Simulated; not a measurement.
# Al10Nb2, BLYP: a self-consistent calculation at fixed positions

Program: an electronic-structure code (development build), plane waves with its own PAW datasets. The cell is a known structure type with other elements put in, then strained and with its atoms displaced. It was generated, and needn't be a real material.

## Input

Lengths are in Å, energies in eV and positions fractional. Keys for the starting density, mixing and convergence are left out.

```yaml
crystal:
  lattice:
    - [2.41468, 4.074486, 0.053418]
    - [-2.605939, 4.18491, 0.093271]
    - [-0.006627, -2.603569, 8.438898]
  atoms:
    - { symbol: Al, position: [0.599892, 0.919382, 0.748039] }
    - { symbol: Al, position: [0.257631, 0.581434, 0.743394] }
    - { symbol: Al, position: [0.9182, 0.237122, 0.750357] }
    - { symbol: Al, position: [0.423468, 0.09615, 0.252704] }
    - { symbol: Al, position: [0.752693, 0.401203, 0.250708] }
    - { symbol: Al, position: [0.07843, 0.757668, 0.252484] }
    - { symbol: Nb, position: [0.999275, 0.998992, 0.998857] }
    - { symbol: Nb, position: [0.474925, 0.494769, 0.506217] }
    - { symbol: Al, position: [0.164142, 0.183809, 0.518602] }
    - { symbol: Al, position: [0.332144, 0.340606, 0.990626] }
    - { symbol: Al, position: [0.813032, 0.850479, 0.499092] }
    - { symbol: Al, position: [0.664298, 0.674402, 0.002312] }
kpoints:
  mp_grid: { grid: [4, 4, 2], shift: [0.5, 0.0, 0.5] }
magnetization:
  spin_polarized: false
scf:
  occupations: { method: fermi_dirac, width: 0.0523 }
  lower_state_search: "off"
hamiltonian:
  pseudopotentials: { kind: paw }
  xc: blyp
basis:
  ecutwfc: 420
```

## Result

- Free energy: -14535.6832 eV per cell, -1211.3069 eV per atom (its zero depends on the PAW datasets)
- Energy extrapolated to zero smearing: -14535.6671 eV per cell
- Valence electrons: 56
- k-points at the start of the run: 16
- Spin: not polarised

Electrons near each atom are the smooth valence density's integral over a sphere (radii in Å: Al 1.40, Nb 1.40). The spheres may overlap, only waves up to 11 Å⁻¹ are summed, and the values aren't ionic charges.

| Atom | Electrons |
|---|---|
| Al 1 | 2.51 |
| Al 2 | 2.61 |
| Al 3 | 2.56 |
| Al 4 | 2.45 |
| Al 5 | 2.41 |
| Al 6 | 2.44 |
| Nb 7 | 11.71 |
| Nb 8 | 11.77 |
| Al 9 | 2.52 |
| Al 10 | 2.44 |
| Al 11 | 2.49 |
| Al 12 | 2.43 |

Long-wave Fourier components of the smooth valence density, as its integral over the cell times exp(-iG·r), in electrons:

| h k l | d, Å | Re | Im |
|---|---|---|---|
| 0 0 1 | 8.483 | -0.20 | 0.95 |
| 0 1 0 | 4.333 | 0.20 | -0.60 |
| 0 0 2 | 4.242 | 15.9 | -0.84 |
| 1 0 0 | 4.151 | 0.00 | -1.16 |
| 0 1 -1 | 4.097 | 15.6 | 0.76 |
| 1 1 -1 | 4.049 | 0.29 | -2.04 |
| 1 0 -1 | 3.985 | 15.2 | 1.64 |
| 1 1 0 | 3.964 | 15.3 | 2.29 |
| 0 1 1 | 3.659 | 14.8 | 0.24 |
| 1 0 1 | 3.515 | 14.6 | 1.09 |
| 1 1 -2 | 3.407 | 13.7 | 1.85 |
| 0 1 -2 | 3.267 | -0.06 | -0.75 |
| 1 1 1 | 3.261 | 0.18 | -1.12 |
| 1 0 -2 | 3.233 | 0.24 | -1.77 |

This state isn't known to be the ground state.
